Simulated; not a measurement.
# Hg10Pd4, r2SCAN: a self-consistent calculation at fixed positions

Program: an electronic-structure code (development build), plane waves with its own PAW datasets. The cell matches entry 1523591 of the Crystallography Open Database, at 1.018 times its volume per atom.

## Input

Lengths are in Å, energies in eV and positions fractional. Keys for the starting density, mixing and convergence are left out.

```yaml
crystal:
  lattice:
    - [9.51886507, 0.0, 0.0]
    - [0.0, 9.51886507, 0.0]
    - [0.0, 0.0, 3.04889359]
  atoms:
    - { symbol: Hg, position: [0.04, 0.22, 0.0] }
    - { symbol: Hg, position: [0.78, 0.04, 0.0] }
    - { symbol: Hg, position: [0.96, 0.78, 0.0] }
    - { symbol: Hg, position: [0.22, 0.96, 0.0] }
    - { symbol: Hg, position: [0.54, 0.28, 0.0] }
    - { symbol: Hg, position: [0.28, 0.46, 0.0] }
    - { symbol: Hg, position: [0.46, 0.72, 0.0] }
    - { symbol: Hg, position: [0.72, 0.54, 0.0] }
    - { symbol: Pd, position: [0.21, 0.71, 0.5] }
    - { symbol: Pd, position: [0.29, 0.21, 0.5] }
    - { symbol: Pd, position: [0.79, 0.29, 0.5] }
    - { symbol: Pd, position: [0.71, 0.79, 0.5] }
    - { symbol: Hg, position: [0.0, 0.5, 0.0] }
    - { symbol: Hg, position: [0.5, 0.0, 0.0] }
kpoints:
  mp_grid: { grid: [2, 2, 6], shift: [0.5, 0.5, 0.0] }
magnetization:
  spin_polarized: false
scf:
  occupations: { method: cold, width: 0.2772 }
  lower_state_search: "off"
hamiltonian:
  pseudopotentials: { kind: paw }
  xc: r2scan
basis:
  ecutwfc: 500
```

## Result

- Free energy: -166221.6405 eV per cell, -11872.9743 eV per atom (its zero depends on the PAW datasets)
- Energy extrapolated to zero smearing: -166221.6462 eV per cell
- Valence electrons: 272
- k-points at the start of the run: 4
- Spin: not polarised

Electrons near each atom are the smooth valence density's integral over a sphere (radii in Å: Hg 1.40, Pd 1.40). The spheres may overlap, only waves up to 11 Å⁻¹ are summed, and the values aren't ionic charges.

| Atom | Electrons |
|---|---|
| Hg 1 | 18.68 |
| Hg 2 | 18.68 |
| Hg 3 | 18.68 |
| Hg 4 | 18.68 |
| Hg 5 | 18.68 |
| Hg 6 | 18.68 |
| Hg 7 | 18.68 |
| Hg 8 | 18.68 |
| Pd 9 | 17.27 |
| Pd 10 | 17.27 |
| Pd 11 | 17.27 |
| Pd 12 | 17.27 |
| Hg 13 | 18.77 |
| Hg 14 | 18.77 |

Long-wave Fourier components of the smooth valence density, as its integral over the cell times exp(-iG·r), in electrons:

| h k l | d, Å | Re | Im |
|---|---|---|---|
| 1 1 0 | 6.731 | -13.9 | 0.00 |
| 1 -1 0 | 6.731 | -13.9 | 0.00 |
| 0 2 0 | 4.759 | -23.5 | 0.00 |
| 2 0 0 | 4.759 | -23.5 | 0.00 |
| 1 2 0 | 4.257 | -3.07 | 0.00 |
| 1 -2 0 | 4.257 | 3.07 | 0.00 |
| 2 1 0 | 4.257 | 3.07 | 0.00 |
| 2 -1 0 | 4.257 | -3.07 | 0.00 |
| 2 2 0 | 3.365 | -22.6 | 0.00 |
| 2 -2 0 | 3.365 | -22.6 | 0.00 |
| 0 0 1 | 3.049 | 79.3 | 0.00 |
| 1 3 0 | 3.010 | -36.3 | 0.00 |
| 1 -3 0 | 3.010 | -36.3 | 0.00 |
| 3 1 0 | 3.010 | -36.3 | 0.00 |

This state isn't known to be the ground state.
